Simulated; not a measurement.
# Te2Nb2O8, a composed functional: a self-consistent calculation at fixed positions

Program: an electronic-structure code (development build), plane waves with its own PAW datasets. The cell is a known structure type with other elements put in, then strained and with its atoms displaced. It was generated, and needn't be a real material.

## Input

Lengths are in Å, energies in eV and positions fractional. Keys for the starting density, mixing and convergence are left out.

```yaml
crystal:
  lattice:
    - [-0.081095, 5.631423, 3.596996]
    - [3.803073, -0.007208, 3.69068]
    - [4.034581, 0.055389, -3.59783]
  atoms:
    - { symbol: Te, position: [0.760823, 0.610151, 0.131477] }
    - { symbol: Te, position: [0.243095, 0.379126, 0.874688] }
    - { symbol: Nb, position: [0.728838, 0.139889, 0.633324] }
    - { symbol: Nb, position: [0.281663, 0.86419, 0.391005] }
    - { symbol: O, position: [0.567885, 0.417532, 0.794614] }
    - { symbol: O, position: [0.568075, 0.996929, 0.287677] }
    - { symbol: O, position: [0.448211, 0.582667, 0.235952] }
    - { symbol: O, position: [0.430528, 0.998094, 0.724921] }
    - { symbol: O, position: [0.917693, 0.296297, 0.554524] }
    - { symbol: O, position: [0.911807, 0.775547, 0.864675] }
    - { symbol: O, position: [0.083101, 0.702154, 0.441768] }
    - { symbol: O, position: [0.076291, 0.213303, 0.112995] }
kpoints:
  mp_grid: { grid: [3, 4, 4], shift: [0.5, 0.5, 0.0] }
magnetization:
  spin_polarized: false
scf:
  occupations: { method: fermi_dirac }
  lower_state_search: "off"
hamiltonian:
  pseudopotentials: { kind: paw }
  xc: { exchange: { pbe: 0.11, b88: 0.89 }, correlation: lyp }
basis:
  ecutwfc: 420
```

## Result

- Free energy: -27670.0892 eV per cell, -2305.8408 eV per atom (its zero depends on the PAW datasets)
- Energy extrapolated to zero smearing: -27669.9770 eV per cell
- Valence electrons: 106
- k-points at the start of the run: 24
- Spin: not polarised

Electrons near each atom are the smooth valence density's integral over a sphere (radii in Å: Te 1.40, Nb 1.40, O 0.95). The spheres may overlap, only waves up to 11 Å⁻¹ are summed, and the values aren't ionic charges.

| Atom | Electrons |
|---|---|
| Te 1 | 13.68 |
| Te 2 | 13.69 |
| Nb 3 | 11.80 |
| Nb 4 | 11.75 |
| O 5 | 5.69 |
| O 6 | 5.60 |
| O 7 | 5.67 |
| O 8 | 5.64 |
| O 9 | 5.69 |
| O 10 | 5.70 |
| O 11 | 5.67 |
| O 12 | 5.68 |

Long-wave Fourier components of the smooth valence density, as its integral over the cell times exp(-iG·r), in electrons:

| h k l | d, Å | Re | Im |
|---|---|---|---|
| 1 0 0 | 5.662 | -3.10 | 0.90 |
| 0 0 1 | 4.907 | 0.64 | 1.02 |
| 1 0 -1 | 4.829 | 1.44 | 0.24 |
| 0 1 0 | 4.797 | -5.68 | -0.53 |
| 1 1 0 | 4.782 | -5.25 | -1.88 |
| 0 1 1 | 3.918 | 2.05 | -0.88 |
| 1 1 -1 | 3.645 | 1.38 | 0.14 |
| 1 1 1 | 3.240 | -34.9 | 0.38 |
| 1 -1 -1 | 3.204 | 32.8 | -0.21 |
| 1 0 1 | 3.122 | 0.62 | 1.10 |
| 0 1 -1 | 3.089 | -33.1 | -2.79 |
| 1 -1 0 | 3.078 | -3.28 | -0.40 |
| 2 1 0 | 3.066 | -2.46 | 1.34 |
| 2 0 -1 | 3.062 | -0.24 | 0.54 |

This state isn't known to be the ground state.
